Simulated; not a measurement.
# AlBr2, HSE06: a self-consistent calculation at fixed positions

Program: an electronic-structure code (development build), plane waves with its own PAW datasets. The system is an isolated atom, molecule or cluster in a periodic box.

## Input

Lengths are in Å, energies in eV and positions fractional. Keys for the starting density, mixing and convergence are left out.

```yaml
crystal:
  lattice:
    - [12.202447, 0.0, 0.0]
    - [0.0, 12.202447, 0.0]
    - [0.0, 0.0, 12.202447]
  atoms:
    - { symbol: Al, position: [0.5, 0.5, 0.5] }
    - { symbol: Br, position: [0.649953193, 0.5, 0.604027107] }
    - { symbol: Br, position: [0.350046807, 0.5, 0.604027107] }
kpoints:
  mp_grid: { grid: [1, 1, 1], shift: [0, 0, 0] }
magnetization:
  spin_polarized: true
scf:
  occupations: { method: fermi_dirac }
hamiltonian:
  pseudopotentials: { kind: paw }
  xc: hse06
basis:
  ecutwfc: 420
```

## Result

- Free energy: -6109.1060 eV per cell, -2036.3687 eV per atom (its zero depends on the PAW datasets)
- Energy extrapolated to zero smearing: -6109.1060 eV per cell
- Valence electrons: 17
- k-points at the start of the run: 1
- Spin: collinear
- Total spin moment of the cell: about 1.0 μB

Electrons near each atom are the smooth valence density's integral over a sphere (radii in Å: Al 1.40, Br 1.40). The spheres may overlap, only waves up to 11 Å⁻¹ are summed, and the values aren't ionic charges. The spin moments are the program's own, from other spheres that don't overlap.

| Atom | Electrons | Spin moment, μB |
|---|---|---|
| Al 1 | 2.12 | 0.18 |
| Br 2 | 6.14 | 0.07 |
| Br 3 | 6.14 | 0.07 |

Long-wave Fourier components of the smooth valence density, as its integral over the cell times exp(-iG·r), in electrons:

| h k l | d, Å | Re | Im |
|---|---|---|---|
| 0 0 1 | 12.202 | -13.2 | 8.20 |
| 0 1 0 | 12.202 | -16.0 | 0.00 |
| 1 0 0 | 12.202 | -10.4 | 0.00 |
| 0 1 1 | 8.628 | 12.4 | -7.75 |
| 0 1 -1 | 8.628 | 12.4 | 7.75 |
| 1 0 1 | 8.628 | 8.13 | -4.61 |
| 1 0 -1 | 8.628 | 8.13 | 4.61 |
| 1 1 0 | 8.628 | 9.75 | 0.00 |
| 1 -1 0 | 8.628 | 9.75 | 0.00 |
| 1 1 1 | 7.045 | -7.63 | 4.35 |
| 1 1 -1 | 7.045 | -7.63 | -4.35 |
| 1 -1 1 | 7.045 | -7.63 | 4.35 |
| 1 -1 -1 | 7.045 | -7.63 | -4.35 |
| 0 0 2 | 6.101 | 4.77 | -11.1 |

This state isn't known to be the ground state.
